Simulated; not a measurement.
# DyAs, PBE: a self-consistent calculation at fixed positions

Program: an electronic-structure code (development build), plane waves with its own PAW datasets. The cell is a known structure type with other elements put in, at an estimated volume. It was generated, and needn't be a real material.

## Input

Lengths are in Å, energies in eV and positions fractional. Keys for the starting density, mixing and convergence are left out.

```yaml
crystal:
  lattice:
    - [0.0, 2.94024167, 2.94024167]
    - [2.94024167, 0.0, 2.94024167]
    - [2.94024167, 2.94024167, 0.0]
  atoms:
    - { symbol: Dy, position: [0.0, 0.0, 0.0], spin: 5.0 }
    - { symbol: As, position: [0.5, 0.5, 0.5] }
kpoints:
  mp_grid: { grid: [5, 5, 5], shift: [0.0, 0.0, 0.0] }
magnetization:
  spin_polarized: true
scf:
  occupations: { method: fermi_dirac, width: 0.0263 }
hamiltonian:
  pseudopotentials: { kind: paw }
  xc: pbe
basis:
  ecutwfc: 420
```

## Result

- Free energy: -15464.2735 eV per cell, -7732.1367 eV per atom (its zero depends on the PAW datasets)
- Energy extrapolated to zero smearing: -15464.2670 eV per cell
- Valence electrons: 35
- k-points at the start of the run: 63 (the crystal's symmetry wasn't imposed)
- Spin: collinear
- Total spin moment of the cell: about 4.8 μB

Electrons near each atom are the smooth valence density's integral over a sphere (radii in Å: Dy 1.40, As 1.40). The spheres may overlap, only waves up to 11 Å⁻¹ are summed, and the values aren't ionic charges. The spin moments are the program's own, from other spheres that don't overlap.

| Atom | Electrons | Spin moment, μB |
|---|---|---|
| Dy 1 | 17.75 | 4.77 |
| As 2 | 14.21 | 0.01 |

Long-wave Fourier components of the smooth valence density, as its integral over the cell times exp(-iG·r), in electrons:

| h k l | d, Å | Re | Im |
|---|---|---|---|
| 0 0 1 | 3.395 | 2.67 | 0.00 |
| 0 1 0 | 3.395 | 2.66 | 0.00 |
| 1 0 0 | 3.395 | 2.66 | 0.00 |
| 1 1 1 | 3.395 | 2.67 | 0.00 |
| 0 1 1 | 2.940 | 22.3 | 0.00 |
| 1 0 1 | 2.940 | 22.3 | 0.00 |
| 1 1 0 | 2.940 | 22.3 | 0.00 |
| 0 1 -1 | 2.079 | 16.4 | 0.00 |
| 1 0 -1 | 2.079 | 16.4 | 0.00 |
| 1 1 2 | 2.079 | 16.4 | 0.00 |
| 1 2 1 | 2.079 | 16.4 | 0.00 |
| 1 -1 0 | 2.079 | 16.4 | 0.00 |
| 2 1 1 | 2.079 | 16.4 | 0.00 |
| 0 1 2 | 1.773 | 1.11 | 0.00 |

This state isn't known to be the ground state. An open f shell has many self-consistent states, and a run often ends in a higher one.
